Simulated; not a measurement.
# Tl2Hg8Cs2, PBE: a self-consistent calculation at fixed positions

Program: an electronic-structure code (development build), plane waves with its own PAW datasets. The cell is a known structure type with other elements put in, at an estimated volume. It was generated, and needn't be a real material.

## Input

Lengths are in Å, energies in eV and positions fractional. Keys for the starting density, mixing and convergence are left out.

```yaml
crystal:
  lattice:
    - [0.0, 7.089182, 0.0]
    - [7.089182, 0.0, 0.0]
    - [3.544591, 3.544591, -7.882754]
  atoms:
    - { symbol: Tl, position: [0.375, 0.125, 0.75] }
    - { symbol: Tl, position: [0.625, 0.875, 0.25] }
    - { symbol: Hg, position: [0.7084, 0.3717, 0.5796] }
    - { symbol: Hg, position: [0.8717, 0.712, 0.0796] }
    - { symbol: Hg, position: [0.212, 0.0487, 0.5796] }
    - { symbol: Hg, position: [0.5487, 0.2084, 0.0796] }
    - { symbol: Hg, position: [0.2916, 0.6283, 0.4204] }
    - { symbol: Hg, position: [0.1283, 0.288, 0.9204] }
    - { symbol: Hg, position: [0.788, 0.9513, 0.4204] }
    - { symbol: Hg, position: [0.4513, 0.7916, 0.9204] }
    - { symbol: Cs, position: [0.875, 0.625, 0.75] }
    - { symbol: Cs, position: [0.125, 0.375, 0.25] }
kpoints:
  mp_grid: { grid: [3, 3, 3], shift: [0.0, 0.0, 0.0] }
magnetization:
  spin_polarized: false
scf:
  occupations: { method: fermi_dirac }
  lower_state_search: "off"
hamiltonian:
  pseudopotentials: { kind: paw }
  xc: pbe
basis:
  ecutwfc: 420
```

## Result

- Free energy: -144730.3912 eV per cell, -12060.8659 eV per atom (its zero depends on the PAW datasets)
- Energy extrapolated to zero smearing: -144730.2810 eV per cell
- Valence electrons: 204
- k-points at the start of the run: 6
- Spin: not polarised

Electrons near each atom are the smooth valence density's integral over a sphere (radii in Å: Tl 1.40, Hg 1.40, Cs 1.40). The spheres may overlap, only waves up to 11 Å⁻¹ are summed, and the values aren't ionic charges.

| Atom | Electrons |
|---|---|
| Tl 1 | 11.78 |
| Tl 2 | 11.78 |
| Hg 3 | 18.65 |
| Hg 4 | 18.65 |
| Hg 5 | 18.65 |
| Hg 6 | 18.65 |
| Hg 7 | 18.65 |
| Hg 8 | 18.65 |
| Hg 9 | 18.65 |
| Hg 10 | 18.65 |
| Cs 11 | 6.75 |
| Cs 12 | 6.75 |

Long-wave Fourier components of the smooth valence density, as its integral over the cell times exp(-iG·r), in electrons:

| h k l | d, Å | Re | Im |
|---|---|---|---|
| 0 1 0 | 6.466 | 16.1 | 0.00 |
| 1 0 0 | 6.466 | -16.1 | 0.00 |
| 0 1 1 | 6.466 | 16.1 | 0.00 |
| 1 0 1 | 6.466 | 16.1 | 0.00 |
| 1 1 0 | 4.230 | -28.6 | 0.00 |
| 1 -1 1 | 4.230 | 28.6 | 0.00 |
| 1 -1 -1 | 4.230 | -28.6 | 0.00 |
| 1 1 2 | 4.230 | 28.6 | 0.00 |
| 0 1 2 | 4.222 | -28.0 | 0.00 |
| 0 1 -1 | 4.222 | -28.0 | 0.00 |
| 1 0 2 | 4.222 | 28.0 | 0.00 |
| 1 0 -1 | 4.222 | -28.0 | 0.00 |
| 0 0 2 | 3.941 | 38.4 | 0.00 |
| 0 2 1 | 3.545 | -57.4 | 0.00 |

This state isn't known to be the ground state.
